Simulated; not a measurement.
# O6BaMoCo, a composed functional: a self-consistent calculation at fixed positions

Program: an electronic-structure code (development build), plane waves with its own PAW datasets. The cell is a crystal's, with a point defect. It was generated, and needn't be a real material.

## Input

Lengths are in Å, energies in eV and positions fractional. Keys for the starting density, mixing and convergence are left out.

```yaml
crystal:
  lattice:
    - [-0.012854, 4.17343, 4.074538]
    - [3.981316, -0.056499, 4.118183]
    - [3.873425, 4.109185, 0.051391]
  atoms:
    - { symbol: O, position: [0.791707, 0.218713, 0.227682] }
    - { symbol: O, position: [0.260213, 0.732117, 0.250263] }
    - { symbol: O, position: [0.238688, 0.735786, 0.758645] }
    - { symbol: O, position: [0.734732, 0.248638, 0.780466] }
    - { symbol: O, position: [0.273254, 0.239206, 0.742002] }
    - { symbol: O, position: [0.716692, 0.777362, 0.241688] }
    - { symbol: Ba, position: [0.734576, 0.77878, 0.755371] }
    - { symbol: Mo, position: [0.497623, 0.561011, 0.43969] }
    - { symbol: Co, position: [0.003429, 0.033715, 0.968349] }
kpoints:
  mp_grid: { grid: [4, 4, 4], shift: [0.5, 0.0, 0.0] }
magnetization:
  spin_polarized: false
scf:
  occupations: { method: gaussian, width: 0.0283 }
  lower_state_search: "off"
hamiltonian:
  pseudopotentials: { kind: paw }
  xc: { exchange: r2scan, correlation: pbe }
basis:
  ecutwfc: 500
```

## Result

- Free energy: -19472.0753 eV per cell, -2163.5639 eV per atom (its zero depends on the PAW datasets)
- Energy extrapolated to zero smearing: -19472.0720 eV per cell
- Valence electrons: 77
- k-points at the start of the run: 32
- Spin: not polarised

Electrons near each atom are the smooth valence density's integral over a sphere (radii in Å: O 0.95, Ba 1.40, Mo 1.40, Co 1.39). The spheres may overlap, only waves up to 11 Å⁻¹ are summed, and the values aren't ionic charges.

| Atom | Electrons |
|---|---|
| O 1 | 5.65 |
| O 2 | 5.72 |
| O 3 | 5.64 |
| O 4 | 5.53 |
| O 5 | 5.57 |
| O 6 | 5.74 |
| Ba 7 | 7.39 |
| Mo 8 | 13.23 |
| Co 9 | 17.15 |

Long-wave Fourier components of the smooth valence density, as its integral over the cell times exp(-iG·r), in electrons:

| h k l | d, Å | Re | Im |
|---|---|---|---|
| 0 1 0 | 4.763 | 7.05 | 6.64 |
| 1 0 0 | 4.692 | 2.65 | 5.27 |
| 1 1 1 | 4.675 | 3.44 | -6.64 |
| 0 0 1 | 4.594 | 7.00 | 5.11 |
| 1 0 1 | 4.168 | 27.4 | 7.03 |
| 1 1 0 | 4.070 | 27.3 | -4.74 |
| 0 1 1 | 3.932 | 28.2 | -1.42 |
| 2 1 1 | 2.915 | 13.9 | -1.07 |
| 0 1 -1 | 2.908 | 10.9 | -10.1 |
| 1 -1 0 | 2.904 | 12.9 | 9.23 |
| 1 2 1 | 2.862 | 12.7 | -8.09 |
| 1 1 2 | 2.818 | 12.8 | 4.76 |
| 1 0 -1 | 2.795 | 12.7 | -2.47 |
| 1 -1 1 | 2.520 | 9.03 | 2.17 |

This state isn't known to be the ground state.
